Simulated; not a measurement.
# Re8Sc4, PBEsol: a self-consistent calculation at fixed positions

Program: an electronic-structure code (development build), plane waves with its own PAW datasets. The cell is strained, with displaced atoms. It was generated, and needn't be a real material.

## Input

Lengths are in Å, energies in eV and positions fractional. Keys for the starting density, mixing and convergence are left out.

```yaml
crystal:
  lattice:
    - [5.345136, 0.005382, 0.010545]
    - [-2.667907, 4.610983, 0.010968]
    - [0.017188, 0.030568, 8.764018]
  atoms:
    - { symbol: Re, position: [0.017872, 0.004127, 0.009563] }
    - { symbol: Re, position: [0.006953, 0.999801, 0.497546] }
    - { symbol: Sc, position: [0.319868, 0.681678, 0.042589] }
    - { symbol: Sc, position: [0.687403, 0.379464, 0.592583] }
    - { symbol: Sc, position: [0.350333, 0.661371, 0.436511] }
    - { symbol: Sc, position: [0.684606, 0.337682, 0.936828] }
    - { symbol: Re, position: [0.827487, 0.688897, 0.235593] }
    - { symbol: Re, position: [0.191255, 0.829909, 0.752815] }
    - { symbol: Re, position: [0.323009, 0.139473, 0.246361] }
    - { symbol: Re, position: [0.169437, 0.333693, 0.746062] }
    - { symbol: Re, position: [0.848876, 0.142043, 0.233066] }
    - { symbol: Re, position: [0.69279, 0.832252, 0.746778] }
kpoints:
  mp_grid: { grid: [4, 4, 2], shift: [0.0, 0.0, 0.5] }
magnetization:
  spin_polarized: false
scf:
  occupations: { method: fermi_dirac }
  lower_state_search: "off"
hamiltonian:
  pseudopotentials: { kind: paw }
  xc: pbesol
basis:
  ecutwfc: 420
```

## Result

- Free energy: -94344.2710 eV per cell, -7862.0226 eV per atom (its zero depends on the PAW datasets)
- Energy extrapolated to zero smearing: -94344.1249 eV per cell
- Valence electrons: 164
- k-points at the start of the run: 16
- Spin: not polarised

Electrons near each atom are the smooth valence density's integral over a sphere (radii in Å: Re 1.40, Sc 1.40). The spheres may overlap, only waves up to 11 Å⁻¹ are summed, and the values aren't ionic charges.

| Atom | Electrons |
|---|---|
| Re 1 | 14.05 |
| Re 2 | 13.75 |
| Sc 3 | 9.62 |
| Sc 4 | 9.62 |
| Sc 5 | 9.49 |
| Sc 6 | 9.58 |
| Re 7 | 14.00 |
| Re 8 | 13.80 |
| Re 9 | 13.88 |
| Re 10 | 13.81 |
| Re 11 | 14.03 |
| Re 12 | 13.83 |

Long-wave Fourier components of the smooth valence density, as its integral over the cell times exp(-iG·r), in electrons:

| h k l | d, Å | Re | Im |
|---|---|---|---|
| 0 0 1 | 8.764 | 3.97 | 1.97 |
| 1 0 0 | 4.629 | 20.3 | -1.54 |
| 1 -1 0 | 4.621 | 21.3 | -0.38 |
| 0 1 0 | 4.614 | 20.1 | 4.59 |
| 0 0 2 | 4.382 | -22.4 | -6.51 |
| 1 0 1 | 4.105 | 8.13 | -1.93 |
| 0 1 1 | 4.094 | -3.70 | -8.81 |
| 1 -1 -1 | 4.088 | 1.84 | 2.96 |
| 1 -1 1 | 4.088 | -9.99 | -6.15 |
| 1 0 -1 | 4.082 | -4.85 | 2.38 |
| 0 1 -1 | 4.071 | 8.19 | 6.42 |
| 1 0 2 | 3.193 | 4.70 | -6.04 |
| 0 1 2 | 3.188 | -5.37 | 0.23 |
| 1 -1 -2 | 3.180 | -0.27 | 2.28 |

This state isn't known to be the ground state.
